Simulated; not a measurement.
# Sr6Ga2Be6, r2SCAN: a self-consistent calculation at fixed positions

Program: an electronic-structure code (development build), plane waves with its own PAW datasets. The cell is a known structure type with other elements put in, then strained and with its atoms displaced. It was generated, and needn't be a real material.

## Input

Lengths are in Å, energies in eV and positions fractional. Keys for the starting density, mixing and convergence are left out.

```yaml
crystal:
  lattice:
    - [7.396816, 0.013787, 0.007549]
    - [-3.686468, 6.647293, 0.006785]
    - [0.005385, 0.008698, 5.288849]
  atoms:
    - { symbol: Sr, position: [0.353745, 0.292688, 0.261142] }
    - { symbol: Sr, position: [0.080226, 0.378171, 0.729533] }
    - { symbol: Sr, position: [0.709613, 0.078902, 0.250929] }
    - { symbol: Sr, position: [0.649398, 0.714477, 0.760724] }
    - { symbol: Sr, position: [0.937386, 0.656123, 0.224365] }
    - { symbol: Sr, position: [0.271855, 0.926431, 0.753564] }
    - { symbol: Ga, position: [0.328845, 0.68327, 0.25072] }
    - { symbol: Ga, position: [0.659778, 0.329484, 0.736653] }
    - { symbol: Be, position: [0.083135, 0.382369, 0.254635] }
    - { symbol: Be, position: [0.689959, 0.105, 0.745372] }
    - { symbol: Be, position: [0.619899, 0.688052, 0.270541] }
    - { symbol: Be, position: [0.899921, 0.591708, 0.770522] }
    - { symbol: Be, position: [0.302808, 0.887081, 0.235942] }
    - { symbol: Be, position: [0.412573, 0.301338, 0.752316] }
kpoints:
  mp_grid: { grid: [3, 3, 4], shift: [0.5, 0.0, 0.0] }
magnetization:
  spin_polarized: false
scf:
  occupations: { method: fermi_dirac }
  lower_state_search: "off"
hamiltonian:
  pseudopotentials: { kind: paw }
  xc: r2scan
basis:
  ecutwfc: 500
```

## Result

- Free energy: -29449.9260 eV per cell, -2103.5661 eV per atom (its zero depends on the PAW datasets)
- Energy extrapolated to zero smearing: -29449.7970 eV per cell
- Valence electrons: 98
- k-points at the start of the run: 19
- Spin: not polarised

Electrons near each atom are the smooth valence density's integral over a sphere (radii in Å: Sr 1.40, Ga 1.40, Be 1.31). The spheres may overlap, only waves up to 11 Å⁻¹ are summed, and the values aren't ionic charges.

| Atom | Electrons |
|---|---|
| Sr 1 | 8.31 |
| Sr 2 | 8.33 |
| Sr 3 | 8.30 |
| Sr 4 | 8.31 |
| Sr 5 | 8.40 |
| Sr 6 | 8.31 |
| Ga 7 | 12.94 |
| Ga 8 | 13.15 |
| Be 9 | 2.12 |
| Be 10 | 2.40 |
| Be 11 | 2.06 |
| Be 12 | 2.37 |
| Be 13 | 3.09 |
| Be 14 | 2.67 |

Long-wave Fourier components of the smooth valence density, as its integral over the cell times exp(-iG·r), in electrons:

| h k l | d, Å | Re | Im |
|---|---|---|---|
| 0 1 0 | 6.654 | -11.6 | 1.24 |
| 1 0 0 | 6.475 | -11.2 | -0.98 |
| 1 -1 0 | 6.455 | -13.3 | -2.12 |
| 0 0 1 | 5.289 | -0.61 | -0.02 |
| 0 1 1 | 4.147 | 13.4 | 1.63 |
| 0 1 -1 | 4.134 | -12.2 | 4.60 |
| 1 0 1 | 4.103 | -11.8 | 0.05 |
| 1 -1 1 | 4.091 | 13.0 | 0.08 |
| 1 -1 -1 | 4.091 | -12.6 | -2.35 |
| 1 0 -1 | 4.090 | 13.6 | 0.80 |
| 1 1 0 | 3.811 | 3.71 | 1.78 |
| 1 -2 0 | 3.798 | 2.08 | 0.54 |
| 2 -1 0 | 3.698 | 3.27 | 1.80 |
| 0 2 0 | 3.327 | -17.2 | 1.58 |

This state isn't known to be the ground state.
